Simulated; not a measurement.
# Rb2Au2I2, a composed functional: a self-consistent calculation at fixed positions

Program: an electronic-structure code (development build), plane waves with its own PAW datasets. The cell is a known structure type with other elements put in, then strained and with its atoms displaced. It was generated, and needn't be a real material.

## Input

Lengths are in Å, energies in eV and positions fractional. Keys for the starting density, mixing and convergence are left out.

```yaml
crystal:
  lattice:
    - [6.551278, -0.039771, 0.044531]
    - [-0.03411, 5.422662, 0.03318]
    - [0.051421, 0.044672, 7.253708]
  atoms:
    - { symbol: Rb, position: [0.223859, 0.474608, 0.668119] }
    - { symbol: Rb, position: [0.787515, 0.475109, 0.271087] }
    - { symbol: Au, position: [0.976769, 0.981688, 0.983125] }
    - { symbol: Au, position: [0.531853, 0.999835, 0.961258] }
    - { symbol: I, position: [0.268184, 0.979338, 0.276177] }
    - { symbol: I, position: [0.745137, 0.021272, 0.704948] }
kpoints:
  mp_grid: { grid: [3, 4, 3], shift: [0.0, 0.0, 0.5] }
magnetization:
  spin_polarized: false
scf:
  occupations: { method: gaussian, width: 0.0439 }
  lower_state_search: "off"
hamiltonian:
  pseudopotentials: { kind: paw }
  xc: { exchange: { b88: 0.84, slater: 0.16 }, correlation: pbe }
basis:
  ecutwfc: 420
```

## Result

- Free energy: -47752.0583 eV per cell, -7958.6764 eV per atom (its zero depends on the PAW datasets)
- Energy extrapolated to zero smearing: -47752.0564 eV per cell
- Valence electrons: 90
- k-points at the start of the run: 19
- Spin: not polarised

Electrons near each atom are the smooth valence density's integral over a sphere (radii in Å: Rb 1.40, Au 1.40, I 1.40). The spheres may overlap, only waves up to 11 Å⁻¹ are summed, and the values aren't ionic charges.

| Atom | Electrons |
|---|---|
| Rb 1 | 7.44 |
| Rb 2 | 7.44 |
| Au 3 | 17.87 |
| Au 4 | 17.99 |
| I 5 | 15.06 |
| I 6 | 15.37 |

Long-wave Fourier components of the smooth valence density, as its integral over the cell times exp(-iG·r), in electrons:

| h k l | d, Å | Re | Im |
|---|---|---|---|
| 0 0 1 | 7.253 | 22.7 | 4.67 |
| 1 0 0 | 6.550 | 0.92 | 5.78 |
| 0 1 0 | 5.422 | 47.6 | -0.27 |
| 1 0 1 | 4.895 | -15.5 | 4.49 |
| 1 0 -1 | 4.828 | 16.1 | 7.44 |
| 0 1 1 | 4.369 | 30.2 | 8.07 |
| 0 1 -1 | 4.317 | 24.0 | -2.95 |
| 1 -1 0 | 4.203 | -7.08 | 3.97 |
| 1 1 0 | 4.151 | -0.95 | 6.32 |
| 1 -1 -1 | 3.637 | 33.9 | -1.28 |
| 1 -1 1 | 3.635 | -30.0 | 0.88 |
| 1 1 1 | 3.632 | -32.1 | 1.21 |
| 0 0 2 | 3.626 | -3.28 | 3.66 |
| 1 1 -1 | 3.575 | 33.1 | 4.88 |

This state isn't known to be the ground state.
